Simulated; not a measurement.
# Cl4, r2SCAN: a self-consistent calculation at fixed positions

Program: an electronic-structure code (development build), plane waves with its own PAW datasets. The cell is a known structure type with other elements put in, at an estimated volume, with no exact symmetry. It was generated, and needn't be a real material.

## Input

Lengths are in Å, energies in eV and positions fractional. Keys for the starting density, mixing and convergence are left out.

```yaml
crystal:
  lattice:
    - [3.16344401, 2.20752544, 0.03820983]
    - [3.12650672, -2.15353454, 0.03055183]
    - [-0.08993865, -0.01464014, -8.29373725]
  atoms:
    - { symbol: Cl, position: [0.100157, 0.897582, 0.874903] }
    - { symbol: Cl, position: [0.364313, 0.610456, 0.40384] }
    - { symbol: Cl, position: [0.862767, 0.211523, 0.099443] }
    - { symbol: Cl, position: [0.677806, 0.351926, 0.598674] }
kpoints:
  mp_grid: { grid: [5, 5, 2], shift: [0.0, 0.5, 0.5] }
magnetization:
  spin_polarized: false
scf:
  occupations: { method: fermi_dirac }
  lower_state_search: "off"
hamiltonian:
  pseudopotentials: { kind: paw }
  xc: r2scan
basis:
  ecutwfc: 500
```

## Result

- Free energy: -4334.1246 eV per cell, -1083.5311 eV per atom (its zero depends on the PAW datasets)
- Energy extrapolated to zero smearing: -4334.1244 eV per cell
- Valence electrons: 28
- k-points at the start of the run: 25
- Spin: not polarised

Electrons near each atom are the smooth valence density's integral over a sphere (radii in Å: Cl 1.28). The spheres may overlap, only waves up to 11 Å⁻¹ are summed, and the values aren't ionic charges.

| Atom | Electrons |
|---|---|
| Cl 1 | 6.00 |
| Cl 2 | 6.15 |
| Cl 3 | 6.00 |
| Cl 4 | 6.15 |

Long-wave Fourier components of the smooth valence density, as its integral over the cell times exp(-iG·r), in electrons:

| h k l | d, Å | Re | Im |
|---|---|---|---|
| 0 0 1 | 8.292 | -0.73 | 0.86 |
| 0 0 2 | 4.146 | 4.81 | 0.20 |
| 1 0 0 | 3.612 | 1.45 | 1.34 |
| 0 1 0 | 3.555 | -1.33 | -2.22 |
| 1 0 -1 | 3.330 | 8.03 | -0.84 |
| 1 0 1 | 3.293 | 7.13 | 1.50 |
| 0 1 -1 | 3.279 | 7.68 | -2.80 |
| 0 1 1 | 3.256 | 6.34 | 1.03 |
| 1 1 0 | 3.144 | 13.6 | -1.63 |
| 1 1 -1 | 2.961 | -0.37 | -1.71 |
| 1 1 1 | 2.919 | -0.82 | -0.45 |
| 0 0 3 | 2.764 | -1.53 | -0.82 |
| 1 0 -2 | 2.744 | -8.93 | 0.81 |
| 0 1 -2 | 2.712 | 7.16 | -2.09 |

This state isn't known to be the ground state.
